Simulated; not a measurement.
# Ce2Sn2Tl2, a composed functional +U: a self-consistent calculation at fixed positions

Program: an electronic-structure code (development build), plane waves with its own PAW datasets. The cell is a known structure type with other elements put in, at an estimated volume. It was generated, and needn't be a real material.

## Input

Lengths are in Å, energies in eV and positions fractional. Keys for the starting density, mixing and convergence are left out.

```yaml
crystal:
  lattice:
    - [2.481973, 4.298901, 0.0]
    - [-2.481973, 4.298901, 0.0]
    - [0.0, 0.0, 8.102772]
  atoms:
    - { symbol: Ce, position: [0.0, 0.0, 0.02326] }
    - { symbol: Ce, position: [0.0, 0.0, 0.52326] }
    - { symbol: Sn, position: [0.6667, 0.6666, 0.8014] }
    - { symbol: Sn, position: [0.3334, 0.3333, 0.3014] }
    - { symbol: Tl, position: [0.6667, 0.6666, 0.22] }
    - { symbol: Tl, position: [0.3334, 0.3333, 0.72] }
kpoints:
  mp_grid: { grid: [4, 4, 3], shift: [0.0, 0.0, 0.0] }
magnetization:
  spin_polarized: false
scf:
  occupations: { method: fermi_dirac }
hamiltonian:
  pseudopotentials: { kind: paw }
  xc:
    exchange: { pbe: { weight: 1.0, kappa: 1.295, mu: 0.1152 } }
    correlation: pbe
  hubbard:
    projectors: all-electron-ortho-atomic
    sites: [{ species: Ce, l: f, u_eff: 2.73 }]
basis:
  ecutwfc: 420
```

## Result

- Free energy: -47338.7401 eV per cell, -7889.7900 eV per atom (its zero depends on the PAW datasets)
- Energy extrapolated to zero smearing: -47338.5764 eV per cell
- Valence electrons: 78
- k-points at the start of the run: 17
- Spin: not polarised

Electrons near each atom are the smooth valence density's integral over a sphere (radii in Å: Ce 1.40, Sn 1.40, Tl 1.40). The spheres may overlap, only waves up to 11 Å⁻¹ are summed, and the values aren't ionic charges.

| Atom | Electrons |
|---|---|
| Ce 1 | 9.26 |
| Ce 2 | 9.26 |
| Sn 3 | 12.27 |
| Sn 4 | 12.27 |
| Tl 5 | 11.41 |
| Tl 6 | 11.41 |

Eigenvalues of the Hubbard occupation matrices (for one spin):

- Ce 1 4f: 0.01 0.01 0.01 0.01 0.01 0.01 0.47
- Ce 2 4f: 0.01 0.01 0.01 0.01 0.01 0.01 0.47

Long-wave Fourier components of the smooth valence density, as its integral over the cell times exp(-iG·r), in electrons:

| h k l | d, Å | Re | Im |
|---|---|---|---|
| 0 1 0 | 4.299 | -5.43 | 0.00 |
| 1 0 0 | 4.299 | -5.43 | 0.00 |
| 1 1 0 | 4.299 | -5.42 | 0.00 |
| 0 0 2 | 4.051 | -19.9 | 1.65 |
| 0 1 1 | 3.797 | -1.42 | 8.11 |
| 0 1 -1 | 3.797 | 1.42 | 8.11 |
| 1 0 1 | 3.797 | -1.42 | 8.11 |
| 1 0 -1 | 3.797 | 1.42 | 8.11 |
| 1 1 1 | 3.797 | 1.42 | -8.11 |
| 1 1 -1 | 3.797 | -1.42 | -8.11 |
| 0 1 2 | 2.948 | 20.9 | -4.81 |
| 0 1 -2 | 2.948 | 20.9 | 4.83 |
| 1 0 2 | 2.948 | 20.9 | -4.83 |
| 1 0 -2 | 2.948 | 20.9 | 4.81 |

This state isn't known to be the ground state.
